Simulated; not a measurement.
# S2LiTi, ωPBEh: a self-consistent calculation at fixed positions

Program: an electronic-structure code (development build), plane waves with its own PAW datasets. The cell is a known structure type with other elements put in, at an estimated volume. It was generated, and needn't be a real material.

## Input

Lengths are in Å, energies in eV and positions fractional. Keys for the starting density, mixing and convergence are left out.

```yaml
crystal:
  lattice:
    - [3.38705941, 0.0, 0.0]
    - [-1.6935302, 2.93328435, 0.0]
    - [0.0, 0.0, 6.15037468]
  atoms:
    - { symbol: S, position: [0.3333, 0.6667, 0.235] }
    - { symbol: S, position: [0.6667, 0.3333, 0.765] }
    - { symbol: Li, position: [0.0, 0.0, 0.5] }
    - { symbol: Ti, position: [0.0, 0.0, 0.0], spin: 1.0 }
kpoints:
  mp_grid: { grid: [6, 6, 3], shift: [0, 0, 0] }
magnetization:
  spin_polarized: true
scf:
  occupations: { method: fermi_dirac }
hamiltonian:
  pseudopotentials: { kind: paw }
  xc: wpbeh
basis:
  ecutwfc: 420
```

## Result

- Free energy: -4517.3831 eV per cell, -1129.3458 eV per atom (its zero depends on the PAW datasets)
- Energy extrapolated to zero smearing: -4517.3817 eV per cell
- Valence electrons: 27
- k-points at the start of the run: 34
- Spin: collinear
- Total spin moment of the cell: about 1.0 μB

Electrons near each atom are the smooth valence density's integral over a sphere (radii in Å: S 1.32, Li 1.40, Ti 1.40). The spheres may overlap, only waves up to 11 Å⁻¹ are summed, and the values aren't ionic charges. The spin moments are the program's own, from other spheres that don't overlap.

| Atom | Electrons | Spin moment, μB |
|---|---|---|
| S 1 | 5.56 | 0.00 |
| S 2 | 5.56 | 0.00 |
| Li 3 | 2.85 | 0.00 |
| Ti 4 | 11.11 | 0.73 |

Long-wave Fourier components of the smooth valence density, as its integral over the cell times exp(-iG·r), in electrons:

| h k l | d, Å | Re | Im |
|---|---|---|---|
| 0 0 1 | 6.150 | 8.75 | 0.00 |
| 0 0 2 | 3.075 | 3.66 | 0.00 |
| 0 1 0 | 2.933 | 6.40 | 0.00 |
| 1 0 0 | 2.933 | 6.40 | 0.00 |
| 1 -1 0 | 2.933 | 6.40 | 0.00 |
| 0 1 1 | 2.648 | 8.21 | 0.00 |
| 0 1 -1 | 2.648 | 0.98 | 0.00 |
| 1 0 1 | 2.648 | 0.98 | 0.00 |
| 1 0 -1 | 2.648 | 8.21 | 0.00 |
| 1 -1 1 | 2.648 | 8.21 | 0.00 |
| 1 -1 -1 | 2.648 | 0.98 | 0.00 |
| 0 1 2 | 2.123 | 8.07 | 0.00 |
| 0 1 -2 | 2.123 | 7.26 | 0.00 |
| 1 0 2 | 2.123 | 7.26 | 0.00 |

This state isn't known to be the ground state. A hybrid can settle in a wrong state on a partly filled d or f shell, so these values are doubtful.
